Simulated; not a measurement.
# BaPtSi3, a composed functional: a self-consistent calculation at fixed positions

Program: an electronic-structure code (development build), plane waves with its own PAW datasets. The cell is a known structure type with other elements put in, at an estimated volume. It was generated, and needn't be a real material.

## Input

Lengths are in Å, energies in eV and positions fractional. Keys for the starting density, mixing and convergence are left out.

```yaml
crystal:
  lattice:
    - [0.0, 4.494334, 0.0]
    - [4.494334, 0.0, 0.0]
    - [2.247167, 2.247167, -5.039384]
  atoms:
    - { symbol: Ba, position: [0.0, 0.0, 0.0] }
    - { symbol: Pt, position: [0.6479, 0.6479, 0.7042] }
    - { symbol: Si, position: [0.4004, 0.4004, 0.1992] }
    - { symbol: Si, position: [0.7537, 0.2537, 0.4926] }
    - { symbol: Si, position: [0.2537, 0.7537, 0.4926] }
kpoints:
  mp_grid: { grid: [3, 3, 2], shift: [0, 0, 0] }
magnetization:
  spin_polarized: false
scf:
  occupations: { method: gaussian, width: 0.0733 }
hamiltonian:
  pseudopotentials: { kind: paw }
  xc: { exchange: pbe, correlation: pbe, exx: { coeff: 0.329 } }
basis:
  ecutwfc: 420
```

## Result

The hybrid ran on the mesh above. Its free energy and density were then corrected to a 5×5×4 mesh, by adding the change that a PBE run showed between the two meshes.

- Free energy: -20389.8882 eV per cell, -4077.9776 eV per atom (its zero depends on the PAW datasets)
- Valence electrons: 40
- k-points at the start of the run: 8
- Spin: not polarised

Electrons near each atom are the smooth valence density's integral over a sphere (radii in Å: Ba 1.40, Pt 1.40, Si 1.40). The spheres may overlap, only waves up to 11 Å⁻¹ are summed, and the values aren't ionic charges.

| Atom | Electrons |
|---|---|
| Ba 1 | 7.43 |
| Pt 2 | 17.23 |
| Si 3 | 3.27 |
| Si 4 | 3.29 |
| Si 5 | 3.29 |

Long-wave Fourier components of the smooth valence density, as its integral over the cell times exp(-iG·r), in electrons:

| h k l | d, Å | Re | Im |
|---|---|---|---|
| 0 0 1 | 5.039 | -1.91 | 11.7 |
| 0 1 0 | 4.105 | -4.42 | 9.77 |
| 0 1 1 | 4.105 | -4.42 | -9.77 |
| 1 0 0 | 4.105 | -4.42 | 9.77 |
| 1 0 1 | 4.105 | -4.42 | -9.77 |
| 1 1 1 | 3.178 | 13.9 | 0.00 |
| 1 -1 0 | 3.178 | 13.9 | 0.00 |
| 0 1 2 | 2.691 | 12.0 | -2.66 |
| 0 1 -1 | 2.691 | 12.0 | 2.66 |
| 1 0 2 | 2.691 | 12.0 | -2.66 |
| 1 0 -1 | 2.691 | 12.0 | 2.66 |
| 1 1 0 | 2.688 | 1.50 | -8.69 |
| 1 1 2 | 2.688 | 1.50 | 8.69 |
| 1 -1 1 | 2.688 | 1.50 | 8.68 |

This state isn't known to be the ground state.
